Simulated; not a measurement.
# Ce3Co4Li4, r2SCAN: a self-consistent calculation at fixed positions

Program: an electronic-structure code (development build), plane waves with its own PAW datasets. The cell is a known structure type with other elements put in, then strained and with its atoms displaced. It was generated, and needn't be a real material.

## Input

Lengths are in Å, energies in eV and positions fractional. Keys for the starting density, mixing and convergence are left out.

```yaml
crystal:
  lattice:
    - [0.19525, 6.500987, -0.048451]
    - [4.168682, 0.126803, -0.039753]
    - [2.247989, 3.366155, -6.876093]
  atoms:
    - { symbol: Ce, position: [0.957024, 0.928731, 0.024347] }
    - { symbol: Ce, position: [0.36767, 0.855921, 0.255421] }
    - { symbol: Ce, position: [0.631123, 0.124175, 0.732617] }
    - { symbol: Co, position: [0.674433, 0.447312, 0.024572] }
    - { symbol: Co, position: [0.315536, 0.49429, 0.00548] }
    - { symbol: Co, position: [0.207638, 0.236222, 0.568106] }
    - { symbol: Co, position: [0.748124, 0.782025, 0.46517] }
    - { symbol: Li, position: [0.628185, 0.297724, 0.361049] }
    - { symbol: Li, position: [0.026342, 0.334218, 0.350669] }
    - { symbol: Li, position: [0.366138, 0.70196, 0.658645] }
    - { symbol: Li, position: [0.983762, 0.674487, 0.663022] }
kpoints:
  mp_grid: { grid: [3, 5, 3], shift: [0.0, 0.5, 0.5] }
magnetization:
  spin_polarized: false
scf:
  occupations: { method: fermi_dirac, width: 0.0386 }
  lower_state_search: standard
hamiltonian:
  pseudopotentials: { kind: paw }
  xc: r2scan
basis:
  ecutwfc: 500
```

## Result

- Free energy: -41111.4256 eV per cell, -3737.4023 eV per atom (its zero depends on the PAW datasets)
- Energy extrapolated to zero smearing: -41111.3935 eV per cell
- Valence electrons: 116
- k-points at the start of the run: 23
- Spin: not polarised

Electrons near each atom are the smooth valence density's integral over a sphere (radii in Å: Ce 1.40, Co 1.39, Li 1.40). The spheres may overlap, only waves up to 11 Å⁻¹ are summed, and the values aren't ionic charges.

| Atom | Electrons |
|---|---|
| Ce 1 | 9.38 |
| Ce 2 | 9.38 |
| Ce 3 | 9.40 |
| Co 4 | 16.73 |
| Co 5 | 16.63 |
| Co 6 | 16.50 |
| Co 7 | 16.61 |
| Li 8 | 3.25 |
| Li 9 | 3.14 |
| Li 10 | 3.22 |
| Li 11 | 3.11 |

Long-wave Fourier components of the smooth valence density, as its integral over the cell times exp(-iG·r), in electrons:

| h k l | d, Å | Re | Im |
|---|---|---|---|
| 0 0 1 | 6.830 | 3.70 | -1.07 |
| 1 0 1 | 5.896 | -7.28 | 1.54 |
| 1 0 0 | 5.831 | -11.4 | 2.29 |
| 0 1 1 | 4.003 | -12.3 | -0.17 |
| 0 1 0 | 3.961 | -12.3 | -1.91 |
| 1 0 2 | 3.753 | -9.83 | 3.27 |
| 1 0 -1 | 3.703 | -12.4 | -2.51 |
| 1 1 1 | 3.604 | 32.3 | 3.15 |
| 0 0 2 | 3.415 | 39.0 | -11.8 |
| 1 -1 0 | 3.412 | 25.0 | 3.77 |
| 2 0 1 | 3.246 | 17.0 | 7.93 |
| 1 1 2 | 3.219 | -6.15 | 5.21 |
| 1 1 0 | 3.156 | -4.95 | 4.50 |
| 0 1 2 | 3.101 | -32.5 | 2.26 |

This state isn't known to be the ground state.
